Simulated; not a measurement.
# NaS, r2SCAN: a self-consistent calculation at fixed positions

Program: an electronic-structure code (development build), plane waves with its own PAW datasets. The cell matches entry 9008024 of the Crystallography Open Database, at 1.024 times its volume per atom.

## Input

Lengths are in Å, energies in eV and positions fractional. Keys for the starting density, mixing and convergence are left out.

```yaml
crystal:
  lattice:
    - [4.01778749, 0.0, 0.0]
    - [1.49988664, 3.72732948, 0.0]
    - [1.49988664, 1.01320617, 3.58696899]
  atoms:
    - { symbol: Na, position: [0.0, 0.0, 0.0] }
    - { symbol: S, position: [0.5, 0.5, 0.5] }
kpoints:
  mp_grid: { grid: [5, 5, 5], shift: [0.5, 0.5, 0.5] }
magnetization:
  spin_polarized: false
scf:
  occupations: { method: fermi_dirac, width: 0.0341 }
  lower_state_search: "off"
hamiltonian:
  pseudopotentials: { kind: paw }
  xc: r2scan
basis:
  ecutwfc: 500
```

## Result

- Free energy: -2395.1615 eV per cell, -1197.5807 eV per atom (its zero depends on the PAW datasets)
- Energy extrapolated to zero smearing: -2395.1504 eV per cell
- Valence electrons: 15
- k-points at the start of the run: 19
- Spin: not polarised

Electrons near each atom are the smooth valence density's integral over a sphere (radii in Å: Na 1.40, S 1.32). The spheres may overlap, only waves up to 11 Å⁻¹ are summed, and the values aren't ionic charges.

| Atom | Electrons |
|---|---|
| Na 1 | 8.19 |
| S 2 | 5.00 |

Long-wave Fourier components of the smooth valence density, as its integral over the cell times exp(-iG·r), in electrons:

| h k l | d, Å | Re | Im |
|---|---|---|---|
| 0 1 0 | 3.587 | 3.72 | 0.00 |
| 0 0 1 | 3.587 | 3.72 | 0.00 |
| 1 0 0 | 3.587 | 3.72 | 0.00 |
| 1 1 1 | 3.066 | 3.96 | 0.00 |
| 0 1 1 | 2.972 | 9.15 | 0.00 |
| 1 0 1 | 2.972 | 9.15 | 0.00 |
| 1 1 0 | 2.972 | 9.15 | 0.00 |
| 0 1 -1 | 2.249 | 6.94 | 0.00 |
| 1 -1 0 | 2.249 | 6.94 | 0.00 |
| 1 0 -1 | 2.249 | 6.94 | 0.00 |
| 1 2 1 | 1.980 | 6.11 | 0.00 |
| 1 1 2 | 1.980 | 6.11 | 0.00 |
| 2 1 1 | 1.980 | 6.11 | 0.00 |
| 1 1 -1 | 1.905 | 4.65 | 0.00 |

This state isn't known to be the ground state.
